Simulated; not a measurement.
# Li2CaF8Hf, PBE with spin-orbit coupling: a self-consistent calculation at fixed positions

Program: an electronic-structure code (development build), plane waves with its own PAW datasets. The cell is strained, with displaced atoms. It was generated, and needn't be a real material.

## Input

Lengths are in Å, energies in eV and positions fractional. Keys for the starting density, mixing and convergence are left out.

```yaml
crystal:
  lattice:
    - [-0.016086, 5.134558, 0.002042]
    - [5.16324, -0.016086, -0.00142]
    - [2.57504, 2.557132, -5.312521]
  atoms:
    - { symbol: Li, position: [0.490769, 0.485434, 0.038008] }
    - { symbol: Ca, position: [0.032536, 0.007983, 0.989235] }
    - { symbol: F, position: [0.513618, 0.702628, 0.181129] }
    - { symbol: F, position: [0.338746, 0.763744, 0.825586] }
    - { symbol: F, position: [0.288187, 0.141538, 0.18915] }
    - { symbol: F, position: [0.850954, 0.420535, 0.84659] }
    - { symbol: F, position: [0.010689, 0.617986, 0.393777] }
    - { symbol: F, position: [0.417505, 0.396111, 0.608501] }
    - { symbol: F, position: [0.63407, 0.056696, 0.34433] }
    - { symbol: F, position: [0.95676, 0.069886, 0.633228] }
    - { symbol: Hf, position: [0.247749, 0.760555, 0.534476] }
    - { symbol: Li, position: [0.72838, 0.253572, 0.488694] }
kpoints:
  mp_grid: { grid: [4, 4, 4], shift: [0.5, 0.5, 0.5] }
magnetization:
  noncollinear: true
  spin_orbit: true
scf:
  occupations: { method: fermi_dirac, width: 0.0162 }
hamiltonian:
  pseudopotentials: { kind: paw_fr }
  xc: pbe
basis:
  ecutwfc: 420
```

## Result

- Free energy: -24452.1196 eV per cell, -2037.6766 eV per atom (its zero depends on the PAW datasets)
- Energy extrapolated to zero smearing: -24452.1196 eV per cell
- Valence electrons: 98
- k-points at the start of the run: 32
- Spin: spinor wavefunctions, with every site's spin moment under 0.01 μB

Electrons near each atom are the smooth valence density's integral over a sphere (radii in Å: Li 1.40, Ca 1.40, F 0.96, Hf 1.40). The spheres may overlap, only waves up to 11 Å⁻¹ are summed, and the values aren't ionic charges.

| Atom | Electrons |
|---|---|
| Li 1 | 4.59 |
| Ca 2 | 8.45 |
| F 3 | 6.74 |
| F 4 | 6.75 |
| F 5 | 6.75 |
| F 6 | 6.72 |
| F 7 | 6.75 |
| F 8 | 6.77 |
| F 9 | 6.77 |
| F 10 | 6.72 |
| Hf 11 | 24.00 |
| Li 12 | 4.19 |

Long-wave Fourier components of the smooth valence density, as its integral over the cell times exp(-iG·r), in electrons:

| h k l | d, Å | Re | Im |
|---|---|---|---|
| 0 0 1 | 5.313 | -20.1 | 3.13 |
| 0 1 1 | 4.645 | 0.45 | -20.1 |
| 0 1 0 | 4.643 | 5.54 | 18.2 |
| 1 0 0 | 4.625 | 0.14 | -23.5 |
| 1 0 1 | 4.622 | 4.23 | 23.3 |
| 1 -1 0 | 3.652 | -17.1 | 0.26 |
| 1 1 1 | 3.629 | -8.16 | 2.42 |
| 1 -1 -1 | 3.011 | 23.7 | 4.34 |
| 1 -1 1 | 3.008 | 20.5 | -3.42 |
| 1 1 0 | 2.997 | 28.0 | -5.09 |
| 1 1 2 | 2.997 | 22.1 | -7.29 |
| 0 1 2 | 2.921 | -0.42 | 7.69 |
| 0 1 -1 | 2.920 | 2.27 | -6.25 |
| 1 0 -1 | 2.917 | -4.29 | 3.55 |

This state isn't known to be the ground state.
